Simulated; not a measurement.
# NiSb, PBE +U: a self-consistent calculation at fixed positions

Program: an electronic-structure code (development build), plane waves with its own PAW datasets. The cell is a known structure type with other elements put in, at an estimated volume. It was generated, and needn't be a real material.

## Input

Lengths are in Å, energies in eV and positions fractional. Keys for the starting density, mixing and convergence are left out.

```yaml
crystal:
  lattice:
    - [0.0, 2.76110217, 2.76110217]
    - [2.76110217, 0.0, 2.76110217]
    - [2.76110217, 2.76110217, 0.0]
  atoms:
    - { symbol: Ni, position: [0.0, 0.0, 0.0], spin: -1.54 }
    - { symbol: Sb, position: [0.5, 0.5, 0.5] }
kpoints:
  mp_grid: { grid: [6, 6, 6], shift: [0.0, 0.0, 0.0] }
magnetization:
  spin_polarized: true
scf:
  occupations: { method: fermi_dirac, width: 0.0238 }
hamiltonian:
  pseudopotentials: { kind: paw }
  xc: pbe
  hubbard:
    projectors: all-electron-ortho-atomic
    sites: [{ species: Ni, l: d, u_eff: 6.44 }]
basis:
  ecutwfc: 420
```

## Result

- Free energy: -12321.6528 eV per cell, -6160.8264 eV per atom (its zero depends on the PAW datasets)
- Valence electrons: 33
- Spin: collinear
- Total spin moment of the cell: about -0.7 μB

Electrons near each atom are the smooth valence density's integral over a sphere (radii in Å: Ni 1.38, Sb 1.40). The spheres may overlap, only waves up to 11 Å⁻¹ are summed, and the values aren't ionic charges. The spin moments are the program's own, from other spheres that don't overlap.

| Atom | Electrons | Spin moment, μB |
|---|---|---|
| Ni 1 | 17.38 | -0.89 |
| Sb 2 | 13.02 | 0.09 |

Eigenvalues of the Hubbard occupation matrices (spin up; spin down):

- Ni 1 3d: 0.10 0.91 0.98 0.98 0.98; 0.93 0.97 0.98 0.99 0.99

Long-wave Fourier components of the smooth valence density, as its integral over the cell times exp(-iG·r), in electrons:

| h k l | d, Å | Re | Im |
|---|---|---|---|
| 0 1 0 | 3.188 | 4.72 | 0.00 |
| 1 0 0 | 3.188 | 4.72 | 0.00 |
| 1 1 1 | 3.188 | 4.72 | 0.00 |
| 0 0 1 | 3.188 | 4.72 | 0.00 |
| 0 1 1 | 2.761 | 21.3 | 0.00 |
| 1 0 1 | 2.761 | 21.2 | 0.00 |
| 1 1 0 | 2.761 | 21.2 | 0.00 |
| 1 1 2 | 1.952 | 16.0 | 0.00 |
| 1 -1 0 | 1.952 | 16.0 | 0.00 |
| 0 1 -1 | 1.952 | 15.9 | 0.00 |
| 1 0 -1 | 1.952 | 16.0 | 0.00 |
| 1 2 1 | 1.952 | 16.0 | 0.00 |
| 2 1 1 | 1.952 | 15.9 | 0.00 |
| 0 2 1 | 1.665 | 4.39 | 0.00 |

This state isn't known to be the ground state.
